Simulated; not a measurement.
# I4Sb4K4, r2SCAN: a self-consistent calculation at fixed positions

Program: an electronic-structure code (development build), plane waves with its own PAW datasets. The cell is a known structure type with other elements put in, at an estimated volume. It was generated, and needn't be a real material.

## Input

Lengths are in Å, energies in eV and positions fractional. Keys for the starting density, mixing and convergence are left out.

```yaml
crystal:
  lattice:
    - [7.150662, 0.0, 0.0]
    - [0.0, 7.150662, 0.0]
    - [0.0, 0.0, 7.150662]
  atoms:
    - { symbol: I, position: [0.9933, 0.2612, 0.0022] }
    - { symbol: I, position: [0.0067, 0.7388, 0.5022] }
    - { symbol: I, position: [0.5067, 0.2612, 0.5022] }
    - { symbol: I, position: [0.4933, 0.7388, 0.0022] }
    - { symbol: Sb, position: [0.3776, 0.6276, 0.3776] }
    - { symbol: Sb, position: [0.6224, 0.3724, 0.8776] }
    - { symbol: Sb, position: [0.1224, 0.6276, 0.8776] }
    - { symbol: Sb, position: [0.8776, 0.3724, 0.3776] }
    - { symbol: K, position: [0.6224, 0.8724, 0.6224] }
    - { symbol: K, position: [0.3776, 0.1276, 0.1224] }
    - { symbol: K, position: [0.8776, 0.8724, 0.1224] }
    - { symbol: K, position: [0.1224, 0.1276, 0.6224] }
kpoints:
  mp_grid: { grid: [3, 3, 3], shift: [0.5, 0.5, 0.5] }
magnetization:
  spin_polarized: false
scf:
  occupations: { method: fermi_dirac, width: 0.0845 }
  lower_state_search: "off"
hamiltonian:
  pseudopotentials: { kind: paw }
  xc: r2scan
basis:
  ecutwfc: 500
```

## Result

- Free energy: -62272.9191 eV per cell, -5189.4099 eV per atom (its zero depends on the PAW datasets)
- Energy extrapolated to zero smearing: -62272.7993 eV per cell
- Valence electrons: 164
- k-points at the start of the run: 8
- Spin: not polarised

Electrons near each atom are the smooth valence density's integral over a sphere (radii in Å: I 1.40, Sb 1.40, K 1.40). The spheres may overlap, only waves up to 11 Å⁻¹ are summed, and the values aren't ionic charges.

| Atom | Electrons |
|---|---|
| I 1 | 15.24 |
| I 2 | 15.24 |
| I 3 | 15.24 |
| I 4 | 15.24 |
| Sb 5 | 13.08 |
| Sb 6 | 13.08 |
| Sb 7 | 13.08 |
| Sb 8 | 13.08 |
| K 9 | 7.97 |
| K 10 | 7.97 |
| K 11 | 7.97 |
| K 12 | 7.97 |

Long-wave Fourier components of the smooth valence density, as its integral over the cell times exp(-iG·r), in electrons:

| h k l | d, Å | Re | Im |
|---|---|---|---|
| 0 1 0 | 7.151 | -19.9 | 0.00 |
| 1 1 0 | 5.056 | 12.6 | 0.00 |
| 1 -1 0 | 5.056 | -12.6 | 0.00 |
| 1 1 1 | 4.128 | -7.41 | -24.3 |
| 1 1 -1 | 4.128 | 7.41 | -24.3 |
| 1 -1 1 | 4.128 | 7.41 | 24.3 |
| 1 -1 -1 | 4.128 | -7.41 | 24.3 |
| 0 0 2 | 3.575 | 48.2 | 16.0 |
| 0 2 0 | 3.575 | -48.0 | 0.00 |
| 2 0 0 | 3.575 | 48.1 | 0.00 |
| 0 1 2 | 3.198 | -2.82 | -40.6 |
| 0 1 -2 | 3.198 | -2.82 | 40.6 |
| 1 2 0 | 3.198 | -40.8 | 0.00 |
| 1 -2 0 | 3.198 | 40.8 | 0.00 |

This state isn't known to be the ground state.
